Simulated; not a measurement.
# Li4H4Rh, r2SCAN: a self-consistent calculation at fixed positions

Program: an electronic-structure code (development build), plane waves with its own PAW datasets. The cell is a slab in vacuum. It was generated, and needn't be a real material.

## Input

Lengths are in Å, energies in eV and positions fractional. Keys for the starting density, mixing and convergence are left out.

```yaml
crystal:
  lattice:
    - [4.168678, 0.0, 0.0]
    - [-1.989681, -4.469599, 0.0]
    - [0.0, 0.0, 12.004151]
  atoms:
    - { symbol: Li, position: [0.336057, 0.624685, 0.104814] }
    - { symbol: Li, position: [0.633161, 0.174343, 0.183019] }
    - { symbol: Li, position: [0.220271, 0.389722, 0.348149] }
    - { symbol: Li, position: [0.936776, 0.840654, 0.254559] }
    - { symbol: H, position: [0.695119, 0.339476, 0.328157] }
    - { symbol: H, position: [0.401185, 0.775581, 0.281784] }
    - { symbol: H, position: [0.855392, 0.644217, 0.122898] }
    - { symbol: H, position: [0.163369, 0.244661, 0.168373] }
    - { symbol: Rh, position: [0.037155, 0.989137, 0.025081] }
kpoints:
  mp_grid: { grid: [5, 4, 1], shift: [0.5, 0.0, 0.0] }
magnetization:
  spin_polarized: false
scf:
  occupations: { method: methfessel_paxton, width: 0.213 }
  lower_state_search: "off"
hamiltonian:
  pseudopotentials: { kind: paw }
  xc: r2scan
basis:
  ecutwfc: 500
```

## Result

- Free energy: -7298.5026 eV per cell, -810.9447 eV per atom (its zero depends on the PAW datasets)
- Energy extrapolated to zero smearing: -7298.4983 eV per cell
- Valence electrons: 33
- k-points at the start of the run: 11
- Spin: not polarised

Electrons near each atom are the smooth valence density's integral over a sphere (radii in Å: Li 1.40, H 0.66, Rh 1.40). The spheres may overlap, only waves up to 11 Å⁻¹ are summed, and the values aren't ionic charges.

| Atom | Electrons |
|---|---|
| Li 1 | 2.72 |
| Li 2 | 2.72 |
| Li 3 | 2.51 |
| Li 4 | 2.68 |
| H 5 | 0.63 |
| H 6 | 0.64 |
| H 7 | 0.63 |
| H 8 | 0.63 |
| Rh 9 | 15.95 |

Long-wave Fourier components of the smooth valence density, as its integral over the cell times exp(-iG·r), in electrons:

| h k l | d, Å | Re | Im |
|---|---|---|---|
| 0 0 1 | 12.004 | 18.6 | -15.6 |
| 0 0 2 | 6.002 | 7.96 | -7.16 |
| 0 1 0 | 4.470 | 11.7 | 1.04 |
| 0 1 1 | 4.189 | 13.1 | 1.12 |
| 0 1 -1 | 4.189 | 13.1 | 3.59 |
| 0 0 3 | 4.001 | 11.0 | -5.61 |
| 1 0 0 | 3.808 | 11.8 | -3.92 |
| 1 -1 0 | 3.747 | 11.6 | -2.19 |
| 1 0 1 | 3.630 | 10.2 | -4.55 |
| 1 0 -1 | 3.630 | 11.9 | -0.77 |
| 0 1 2 | 3.585 | 11.9 | -3.39 |
| 0 1 -2 | 3.585 | 8.62 | 5.72 |
| 1 -1 1 | 3.577 | 10.8 | -5.15 |
| 1 -1 -1 | 3.577 | 10.4 | -1.52 |

This state isn't known to be the ground state.
